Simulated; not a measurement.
# Pt4Ba2Cd8F, PBE: a self-consistent calculation at fixed positions

Program: an electronic-structure code (development build), plane waves with its own PAW datasets. The cell is a crystal's, with a point defect. It was generated, and needn't be a real material.

## Input

Lengths are in Å, energies in eV and positions fractional. Keys for the starting density, mixing and convergence are left out.

```yaml
crystal:
  lattice:
    - [8.687723, -0.023344, -0.007346]
    - [-0.023344, 8.601349, 0.012991]
    - [-0.003915, 0.006924, 4.597784]
  atoms:
    - { symbol: Pt, position: [0.27711, 0.278824, 0.015319] }
    - { symbol: Pt, position: [0.218001, 0.798275, 0.490859] }
    - { symbol: Pt, position: [0.717649, 0.727293, 0.982354] }
    - { symbol: Pt, position: [0.780828, 0.213345, 0.48736] }
    - { symbol: Ba, position: [0.997026, 0.98895, 0.007169] }
    - { symbol: Ba, position: [0.503394, 0.515648, 0.515782] }
    - { symbol: Cd, position: [0.850813, 0.389897, 0.010686] }
    - { symbol: Cd, position: [0.108503, 0.367855, 0.518699] }
    - { symbol: Cd, position: [0.165577, 0.589012, 0.005569] }
    - { symbol: Cd, position: [0.923103, 0.671077, 0.459784] }
    - { symbol: Cd, position: [0.337979, 0.092335, 0.533299] }
    - { symbol: Cd, position: [0.606871, 0.166515, 0.985773] }
    - { symbol: Cd, position: [0.642726, 0.89613, 0.516423] }
    - { symbol: Cd, position: [0.390559, 0.829898, 0.993966] }
    - { symbol: F, position: [0.937913, 0.692888, 0.033023] }
kpoints:
  mp_grid: { grid: [2, 2, 4], shift: [0.5, 0.5, 0.0] }
magnetization:
  spin_polarized: false
scf:
  occupations: { method: fermi_dirac }
  lower_state_search: "off"
hamiltonian:
  pseudopotentials: { kind: paw }
  xc: pbe
basis:
  ecutwfc: 420
```

## Result

- Free energy: -128838.6248 eV per cell, -8589.2417 eV per atom (its zero depends on the PAW datasets)
- Energy extrapolated to zero smearing: -128838.5442 eV per cell
- Valence electrons: 259
- k-points at the start of the run: 8
- Spin: not polarised

Electrons near each atom are the smooth valence density's integral over a sphere (radii in Å: Pt 1.40, Ba 1.40, Cd 1.40, F 0.96). The spheres may overlap, only waves up to 11 Å⁻¹ are summed, and the values aren't ionic charges.

| Atom | Electrons |
|---|---|
| Pt 1 | 16.86 |
| Pt 2 | 16.95 |
| Pt 3 | 17.08 |
| Pt 4 | 16.88 |
| Ba 5 | 7.37 |
| Ba 6 | 7.35 |
| Cd 7 | 18.73 |
| Cd 8 | 18.73 |
| Cd 9 | 18.83 |
| Cd 10 | 18.95 |
| Cd 11 | 18.75 |
| Cd 12 | 18.74 |
| Cd 13 | 18.75 |
| Cd 14 | 18.78 |
| F 15 | 6.88 |

Long-wave Fourier components of the smooth valence density, as its integral over the cell times exp(-iG·r), in electrons:

| h k l | d, Å | Re | Im |
|---|---|---|---|
| 1 0 0 | 8.688 | 7.61 | -2.96 |
| 0 1 0 | 8.601 | -1.79 | 9.47 |
| 1 -1 0 | 6.129 | -49.5 | -2.26 |
| 1 1 0 | 6.096 | -46.7 | 7.78 |
| 0 0 1 | 4.598 | 6.91 | 0.69 |
| 2 0 0 | 4.344 | -40.9 | 0.69 |
| 0 2 0 | 4.301 | -50.5 | 2.83 |
| 1 0 -1 | 4.067 | -11.8 | 14.2 |
| 1 0 1 | 4.061 | -7.08 | -5.04 |
| 0 1 1 | 4.060 | -16.7 | 7.40 |
| 0 1 -1 | 4.050 | -24.6 | -4.90 |
| 2 -1 0 | 3.886 | -5.79 | -9.00 |
| 2 1 0 | 3.869 | -5.47 | 13.1 |
| 1 -2 0 | 3.862 | -7.82 | -10.4 |

This state isn't known to be the ground state.
